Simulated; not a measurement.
# K4Ni2P4, PBEsol: a self-consistent calculation at fixed positions

Program: an electronic-structure code (development build), plane waves with its own PAW datasets. The cell is strained, with displaced atoms. It was generated, and needn't be a real material.

## Input

Lengths are in Å, energies in eV and positions fractional. Keys for the starting density, mixing and convergence are left out.

```yaml
crystal:
  lattice:
    - [6.56086, -0.070316, 0.016376]
    - [3.355054, -7.18105, 0.20521]
    - [-0.014374, 0.162953, -5.880946]
  atoms:
    - { symbol: K, position: [0.796523, 0.42675, 0.741482] }
    - { symbol: K, position: [0.227469, 0.567103, 0.262196] }
    - { symbol: K, position: [0.421654, 0.171974, 0.738494] }
    - { symbol: K, position: [0.588578, 0.836894, 0.227514] }
    - { symbol: Ni, position: [0.005869, 0.984566, 0.004826] }
    - { symbol: Ni, position: [0.02549, 0.98117, 0.51907] }
    - { symbol: P, position: [0.271658, 0.777853, 0.775831] }
    - { symbol: P, position: [0.732006, 0.199969, 0.26935] }
    - { symbol: P, position: [0.071649, 0.209645, 0.253322] }
    - { symbol: P, position: [0.936939, 0.817372, 0.745722] }
kpoints:
  mp_grid: { grid: [3, 3, 3], shift: [0.5, 0.0, 0.0] }
magnetization:
  spin_polarized: false
scf:
  occupations: { method: fermi_dirac }
  lower_state_search: "off"
hamiltonian:
  pseudopotentials: { kind: paw }
  xc: pbesol
basis:
  ecutwfc: 420
```

## Result

- Free energy: -20637.8307 eV per cell, -2063.7831 eV per atom (its zero depends on the PAW datasets)
- Energy extrapolated to zero smearing: -20637.8205 eV per cell
- Valence electrons: 92
- k-points at the start of the run: 14
- Spin: not polarised

Electrons near each atom are the smooth valence density's integral over a sphere (radii in Å: K 1.40, Ni 1.38, P 1.39). The spheres may overlap, only waves up to 11 Å⁻¹ are summed, and the values aren't ionic charges.

| Atom | Electrons |
|---|---|
| K 1 | 7.83 |
| K 2 | 7.84 |
| K 3 | 7.82 |
| K 4 | 7.83 |
| Ni 5 | 17.94 |
| Ni 6 | 17.72 |
| P 7 | 4.78 |
| P 8 | 4.47 |
| P 9 | 4.44 |
| P 10 | 4.98 |

Long-wave Fourier components of the smooth valence density, as its integral over the cell times exp(-iG·r), in electrons:

| h k l | d, Å | Re | Im |
|---|---|---|---|
| 0 1 0 | 7.136 | 32.5 | 3.05 |
| 1 1 0 | 6.008 | 30.6 | 1.38 |
| 1 0 0 | 5.913 | 29.7 | -3.30 |
| 0 0 1 | 5.874 | -0.42 | 1.51 |
| 0 1 -1 | 4.663 | -3.26 | 0.48 |
| 0 1 1 | 4.417 | 5.70 | 2.99 |
| 1 1 -1 | 4.258 | -2.78 | -1.40 |
| 1 0 1 | 4.208 | -2.86 | 3.95 |
| 1 1 1 | 4.145 | 2.07 | 2.29 |
| 1 0 -1 | 4.128 | 2.08 | -0.18 |
| 1 2 0 | 3.890 | 20.4 | 5.30 |
| 1 -1 0 | 3.813 | 20.3 | -4.80 |
| 0 2 0 | 3.568 | 22.0 | 7.01 |
| 1 2 -1 | 3.317 | 24.3 | -1.76 |

This state isn't known to be the ground state.
